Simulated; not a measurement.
# Pt3Ce3Mg3, PBE: a self-consistent calculation at fixed positions

Program: an electronic-structure code (development build), plane waves with its own PAW datasets. The cell is strained, with displaced atoms. It was generated, and needn't be a real material.

## Input

Lengths are in Å, energies in eV and positions fractional. Keys for the starting density, mixing and convergence are left out.

```yaml
crystal:
  lattice:
    - [7.727196, 0.021237, 0.088506]
    - [-3.845206, 6.565521, -0.008473]
    - [0.048509, 0.022644, 4.321504]
  atoms:
    - { symbol: Pt, position: [0.997565, 0.998461, 0.000758] }
    - { symbol: Ce, position: [0.417383, 0.998179, 0.005851] }
    - { symbol: Ce, position: [0.582848, 0.584738, 0.992737] }
    - { symbol: Ce, position: [0.000635, 0.40797, 0.99299] }
    - { symbol: Mg, position: [0.762819, 0.996536, 0.507231] }
    - { symbol: Mg, position: [0.23681, 0.236532, 0.511278] }
    - { symbol: Mg, position: [0.995436, 0.758521, 0.496029] }
    - { symbol: Pt, position: [0.668875, 0.33219, 0.496599] }
    - { symbol: Pt, position: [0.340479, 0.67252, 0.505203] }
kpoints:
  mp_grid: { grid: [3, 3, 4], shift: [0.0, 0.0, 0.5] }
magnetization:
  spin_polarized: false
scf:
  occupations: { method: fermi_dirac }
  lower_state_search: "off"
hamiltonian:
  pseudopotentials: { kind: paw }
  xc: pbe
basis:
  ecutwfc: 420
```

## Result

- Free energy: -63074.5662 eV per cell, -7008.2851 eV per atom (its zero depends on the PAW datasets)
- Energy extrapolated to zero smearing: -63074.1617 eV per cell
- Valence electrons: 120
- k-points at the start of the run: 18
- Spin: not polarised

Electrons near each atom are the smooth valence density's integral over a sphere (radii in Å: Pt 1.40, Ce 1.40, Mg 1.40). The spheres may overlap, only waves up to 11 Å⁻¹ are summed, and the values aren't ionic charges.

| Atom | Electrons |
|---|---|
| Pt 1 | 16.94 |
| Ce 2 | 9.27 |
| Ce 3 | 9.27 |
| Ce 4 | 9.27 |
| Mg 5 | 9.01 |
| Mg 6 | 8.99 |
| Mg 7 | 8.99 |
| Pt 8 | 16.89 |
| Pt 9 | 16.90 |

Long-wave Fourier components of the smooth valence density, as its integral over the cell times exp(-iG·r), in electrons:

| h k l | d, Å | Re | Im |
|---|---|---|---|
| 1 0 0 | 6.677 | 3.09 | 0.98 |
| 1 -1 0 | 6.646 | 3.80 | 1.03 |
| 0 1 0 | 6.576 | 4.29 | 0.34 |
| 0 0 1 | 4.321 | -16.9 | 1.24 |
| 2 -1 0 | 3.863 | 25.7 | -2.89 |
| 1 1 0 | 3.822 | 24.5 | 1.29 |
| 1 -2 0 | 3.804 | 24.6 | 2.35 |
| 1 0 1 | 3.669 | 13.1 | -0.50 |
| 1 -1 1 | 3.646 | 10.9 | 1.06 |
| 0 1 1 | 3.628 | 12.1 | -0.83 |
| 1 -1 -1 | 3.599 | 13.5 | -0.31 |
| 0 1 -1 | 3.593 | 11.8 | -0.02 |
| 1 0 -1 | 3.587 | 11.8 | -0.39 |
| 2 0 0 | 3.338 | 4.26 | 1.38 |

This state isn't known to be the ground state.
